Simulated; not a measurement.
# K2PtS2, a composed functional: a self-consistent calculation at fixed positions

Program: an electronic-structure code (development build), plane waves with its own PAW datasets. The cell is strained, with displaced atoms. It was generated, and needn't be a real material.

## Input

Lengths are in Å, energies in eV and positions fractional. Keys for the starting density, mixing and convergence are left out.

```yaml
crystal:
  lattice:
    - [-0.077269, -0.018889, 3.473952]
    - [4.548696, -3.707169, 1.654764]
    - [4.649173, 3.737884, -1.856439]
  atoms:
    - { symbol: K, position: [0.519055, 0.693073, 0.684656] }
    - { symbol: K, position: [0.498331, 0.309625, 0.307452] }
    - { symbol: Pt, position: [0.992451, 0.998298, 0.992801] }
    - { symbol: S, position: [0.718625, 0.793195, 0.208711] }
    - { symbol: S, position: [0.289139, 0.220598, 0.776129] }
kpoints:
  mp_grid: { grid: [4, 2, 2], shift: [0, 0, 0] }
magnetization:
  spin_polarized: false
scf:
  occupations: { method: fermi_dirac }
hamiltonian:
  pseudopotentials: { kind: paw }
  xc:
    exchange: pbe
    correlation: pbe
    exx: { coeff: 0.337, omega: 0.152 }
basis:
  ecutwfc: 420
```

## Result

The hybrid ran on the mesh above. Its free energy and density were then corrected to a 6×3×3 mesh, by adding the change that a PBE run showed between the two meshes.

- Free energy: -17414.7849 eV per cell, -3482.9570 eV per atom (its zero depends on the PAW datasets)
- Valence electrons: 48
- k-points at the start of the run: 12
- Spin: not polarised

Electrons near each atom are the smooth valence density's integral over a sphere (radii in Å: K 1.40, Pt 1.40, S 1.32). The spheres may overlap, only waves up to 11 Å⁻¹ are summed, and the values aren't ionic charges.

| Atom | Electrons |
|---|---|
| K 1 | 7.86 |
| K 2 | 7.85 |
| Pt 3 | 17.22 |
| S 4 | 5.52 |
| S 5 | 5.47 |

Long-wave Fourier components of the smooth valence density, as the integral over the cell of the density times exp(-iG·r), in electrons:

| h k l | d, Å | Re | Im |
|---|---|---|---|
| 0 0 1 | 5.793 | 12.1 | 0.67 |
| 0 1 0 | 5.759 | 12.5 | 0.11 |
| 0 1 1 | 4.596 | 13.1 | 0.69 |
| 0 1 -1 | 3.713 | 18.1 | -0.24 |
| 1 0 -1 | 3.296 | 10.3 | 0.10 |
| 1 1 0 | 3.201 | 8.67 | 0.89 |
| 1 1 -1 | 3.157 | -0.24 | 1.20 |
| 1 0 0 | 3.132 | -0.30 | 1.13 |
| 0 0 2 | 2.897 | -1.01 | 0.17 |
| 0 2 0 | 2.880 | -1.14 | 0.73 |
| 0 1 2 | 2.838 | 19.6 | 1.42 |
| 0 2 1 | 2.826 | 19.7 | 0.69 |
| 1 0 -2 | 2.656 | 14.8 | -0.96 |
| 1 -1 -1 | 2.634 | 14.7 | -0.49 |

This state isn't known to be the ground state.
